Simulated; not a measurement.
# Li4Cd2Si2O8, PBE: a self-consistent calculation at fixed positions

Program: an electronic-structure code (development build), plane waves with its own PAW datasets. The cell is a known structure type with other elements put in, at an estimated volume. It was generated, and needn't be a real material.

## Input

Lengths are in Å, energies in eV and positions fractional. Keys for the starting density, mixing and convergence are left out.

```yaml
crystal:
  lattice:
    - [6.56863, 0.0, 0.0]
    - [0.0, 5.584787, 0.0]
    - [0.0, 0.0, 5.169442]
  atoms:
    - { symbol: Li, position: [0.7503, 0.8312, 0.995] }
    - { symbol: Li, position: [0.7497, 0.1688, 0.495] }
    - { symbol: Li, position: [0.2497, 0.8312, 0.995] }
    - { symbol: Li, position: [0.2503, 0.1688, 0.495] }
    - { symbol: Cd, position: [0.5, 0.33172, 0.9968] }
    - { symbol: Cd, position: [0.0, 0.66828, 0.4968] }
    - { symbol: Si, position: [0.0, 0.3209, 0.9851] }
    - { symbol: Si, position: [0.5, 0.6791, 0.4851] }
    - { symbol: O, position: [0.5, 0.6868, 0.1569] }
    - { symbol: O, position: [0.0, 0.3132, 0.6569] }
    - { symbol: O, position: [0.5, 0.3867, 0.5804] }
    - { symbol: O, position: [0.0, 0.6133, 0.0804] }
    - { symbol: O, position: [0.7887, 0.1799, 0.0979] }
    - { symbol: O, position: [0.7113, 0.8201, 0.5979] }
    - { symbol: O, position: [0.2113, 0.1799, 0.0979] }
    - { symbol: O, position: [0.2887, 0.8201, 0.5979] }
kpoints:
  mp_grid: { grid: [3, 3, 4], shift: [0.0, 0.0, 0.5] }
magnetization:
  spin_polarized: false
scf:
  occupations: { method: fermi_dirac, width: 0.0424 }
  lower_state_search: "off"
hamiltonian:
  pseudopotentials: { kind: paw }
  xc: pbe
basis:
  ecutwfc: 420
```

## Result

- Free energy: -23153.5167 eV per cell, -1447.0948 eV per atom (its zero depends on the PAW datasets)
- Energy extrapolated to zero smearing: -23153.5167 eV per cell
- Valence electrons: 108
- k-points at the start of the run: 8
- Spin: not polarised

Electrons near each atom are the smooth valence density's integral over a sphere (radii in Å: Li 1.40, Cd 1.40, Si 1.40, O 0.95). The spheres may overlap, only waves up to 11 Å⁻¹ are summed, and the values aren't ionic charges.

| Atom | Electrons |
|---|---|
| Li 1 | 3.22 |
| Li 2 | 3.22 |
| Li 3 | 3.22 |
| Li 4 | 3.22 |
| Cd 5 | 18.89 |
| Cd 6 | 18.89 |
| Si 7 | 6.14 |
| Si 8 | 6.14 |
| O 9 | 5.79 |
| O 10 | 5.79 |
| O 11 | 5.76 |
| O 12 | 5.76 |
| O 13 | 5.77 |
| O 14 | 5.77 |
| O 15 | 5.77 |
| O 16 | 5.77 |

Long-wave Fourier components of the smooth valence density, as its integral over the cell times exp(-iG·r), in electrons:

| h k l | d, Å | Re | Im |
|---|---|---|---|
| 0 1 0 | 5.585 | -17.9 | 0.00 |
| 1 1 0 | 4.255 | 0.00 | 17.0 |
| 1 -1 0 | 4.255 | 0.00 | -17.0 |
| 1 0 1 | 4.062 | -20.5 | 0.46 |
| 1 0 -1 | 4.062 | -20.5 | -0.46 |
| 0 1 1 | 3.794 | 1.03 | -26.1 |
| 0 1 -1 | 3.794 | -1.03 | -26.1 |
| 1 1 1 | 3.285 | 10.3 | -0.57 |
| 1 1 -1 | 3.285 | 10.3 | 0.57 |
| 1 -1 1 | 3.285 | 10.3 | -0.57 |
| 1 -1 -1 | 3.285 | 10.3 | 0.57 |
| 2 0 0 | 3.284 | 24.9 | 0.00 |
| 2 1 0 | 2.831 | -33.6 | 0.00 |
| 2 -1 0 | 2.831 | -33.6 | 0.00 |

This state isn't known to be the ground state.
